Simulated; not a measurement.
# SnMn3N, LDA +U: a self-consistent calculation at fixed positions

Program: an electronic-structure code (development build), plane waves with its own PAW datasets. The cell matches entry 1009050 of the Crystallography Open Database, at 1.006 times its volume per atom.

## Input

Lengths are in Å, energies in eV and positions fractional. Keys for the starting density, mixing and convergence are left out.

```yaml
crystal:
  lattice:
    - [4.068226, 0.0, 0.0]
    - [0.0, 4.068226, 0.0]
    - [0.0, 0.0, 4.068226]
  atoms:
    - { symbol: Sn, position: [0.0, 0.0, 0.0] }
    - { symbol: Mn, position: [0.0, 0.5, 0.5], spin: 2.0 }
    - { symbol: Mn, position: [0.5, 0.0, 0.5], spin: 2.0 }
    - { symbol: Mn, position: [0.5, 0.5, 0.0], spin: -2.0 }
    - { symbol: "N", position: [0.5, 0.5, 0.5] }
kpoints:
  mp_grid: { grid: [5, 5, 5], shift: [0.0, 0.0, 0.0] }
magnetization:
  spin_polarized: true
scf:
  occupations: { method: fermi_dirac, width: 0.024 }
  lower_state_search: "off"
hamiltonian:
  pseudopotentials: { kind: paw }
  xc: lda
  hubbard:
    projectors: all-electron-ortho-atomic
    sites:
      - { species: Mn, l: d, u_eff: 6.8 }
      - { species: "N", l: p, u_eff: 0.0 }
    v: [{ species: [Mn, "N"], l: [d, p], v: 0.22, r_cut: 2.441 }]
basis:
  ecutwfc: 420
```

## Result

- Free energy: -17768.0099 eV per cell, -3553.6020 eV per atom (its zero depends on the PAW datasets)
- Valence electrons: 64
- Spin: collinear
- Total spin moment of the cell: about 4.4 μB

Electrons near each atom are the smooth valence density's integral over a sphere (radii in Å: Sn 1.40, Mn 1.40, N 1.02). The spheres may overlap, only waves up to 11 Å⁻¹ are summed, and the values aren't ionic charges. The spin moments are the program's own, from other spheres that don't overlap.

| Atom | Electrons | Spin moment, μB |
|---|---|---|
| Sn 1 | 12.65 | -0.07 |
| Mn 2 | 14.54 | 3.80 |
| Mn 3 | 14.54 | 3.80 |
| Mn 4 | 14.55 | -3.78 |
| N 5 | 5.11 | -0.01 |

Long-wave Fourier components of the smooth valence density, as its integral over the cell times exp(-iG·r), in electrons:

| h k l | d, Å | Re | Im |
|---|---|---|---|
| 0 0 1 | 4.068 | -5.85 | 0.00 |
| 0 1 0 | 4.068 | -5.87 | 0.00 |
| 1 0 0 | 4.068 | -5.87 | 0.00 |
| 0 1 1 | 2.877 | 1.18 | 0.00 |
| 0 1 -1 | 2.877 | 1.18 | 0.00 |
| 1 0 1 | 2.877 | 1.18 | 0.00 |
| 1 0 -1 | 2.877 | 1.18 | 0.00 |
| 1 1 0 | 2.877 | 1.17 | 0.00 |
| 1 -1 0 | 2.877 | 1.17 | 0.00 |
| 1 1 1 | 2.349 | 29.8 | 0.00 |
| 1 1 -1 | 2.349 | 29.8 | 0.00 |
| 1 -1 1 | 2.349 | 29.8 | 0.00 |
| 1 -1 -1 | 2.349 | 29.8 | 0.00 |
| 0 0 2 | 2.034 | 30.4 | 0.00 |

This state isn't known to be the ground state.
